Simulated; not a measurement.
# MgLiSnAg, PBE with spin-orbit coupling: a self-consistent calculation at fixed positions

Program: an electronic-structure code (development build), plane waves with its own PAW datasets. The cell is a known structure type with other elements put in, at an estimated volume, with no exact symmetry. It was generated, and needn't be a real material.

## Input

Lengths are in Å, energies in eV and positions fractional. Keys for the starting density, mixing and convergence are left out.

```yaml
crystal:
  lattice:
    - [-0.00363659, 3.3627949, 3.18055054]
    - [3.17834186, 0.09227726, 3.0846377]
    - [3.27185912, 3.36039831, -0.00123899]
  atoms:
    - { symbol: Mg, position: [0.475856, 0.455064, 0.536729] }
    - { symbol: Li, position: [0.697044, 0.766385, 0.775025] }
    - { symbol: Sn, position: [0.9588, 0.062496, 0.959466] }
    - { symbol: Ag, position: [0.195125, 0.251561, 0.278052] }
kpoints:
  mp_grid: { grid: [5, 5, 5], shift: [0.0, 0.5, 0.0] }
magnetization:
  noncollinear: true
  spin_orbit: true
scf:
  occupations: { method: fermi_dirac }
hamiltonian:
  pseudopotentials: { kind: paw_fr }
  xc: pbe
basis:
  ecutwfc: 420
```

## Result

- Free energy: -15748.1533 eV per cell, -3937.0383 eV per atom (its zero depends on the PAW datasets)
- Energy extrapolated to zero smearing: -15748.1397 eV per cell
- Valence electrons: 46
- k-points at the start of the run: 63
- Spin: spinor wavefunctions, with every site's spin moment under 0.01 μB

Electrons near each atom are the smooth valence density's integral over a sphere (radii in Å: Mg 1.40, Li 1.40, Sn 1.40, Ag 1.40). The spheres may overlap, only waves up to 11 Å⁻¹ are summed, and the values aren't ionic charges.

| Atom | Electrons |
|---|---|
| Mg 1 | 9.06 |
| Li 2 | 2.96 |
| Sn 3 | 12.48 |
| Ag 4 | 18.29 |

Long-wave Fourier components of the smooth valence density, as its integral over the cell times exp(-iG·r), in electrons:

| h k l | d, Å | Re | Im |
|---|---|---|---|
| 1 0 0 | 3.763 | 5.94 | -10.3 |
| 0 0 1 | 3.756 | -0.36 | -7.95 |
| 1 1 1 | 3.751 | -0.11 | 11.8 |
| 0 1 0 | 3.613 | 1.44 | -17.9 |
| 1 0 1 | 3.313 | -0.14 | 1.17 |
| 0 1 1 | 3.225 | 1.00 | 2.14 |
| 1 1 0 | 3.131 | 0.81 | -2.81 |
| 1 1 2 | 2.344 | 23.8 | 1.81 |
| 2 1 1 | 2.311 | 21.7 | 9.86 |
| 1 0 -1 | 2.282 | 21.7 | 7.96 |
| 1 -1 0 | 2.279 | 21.5 | 6.93 |
| 0 1 -1 | 2.242 | 21.1 | 1.11 |
| 1 2 1 | 2.212 | 21.9 | 2.63 |
| 2 1 2 | 2.009 | 0.79 | -4.07 |

This state isn't known to be the ground state.
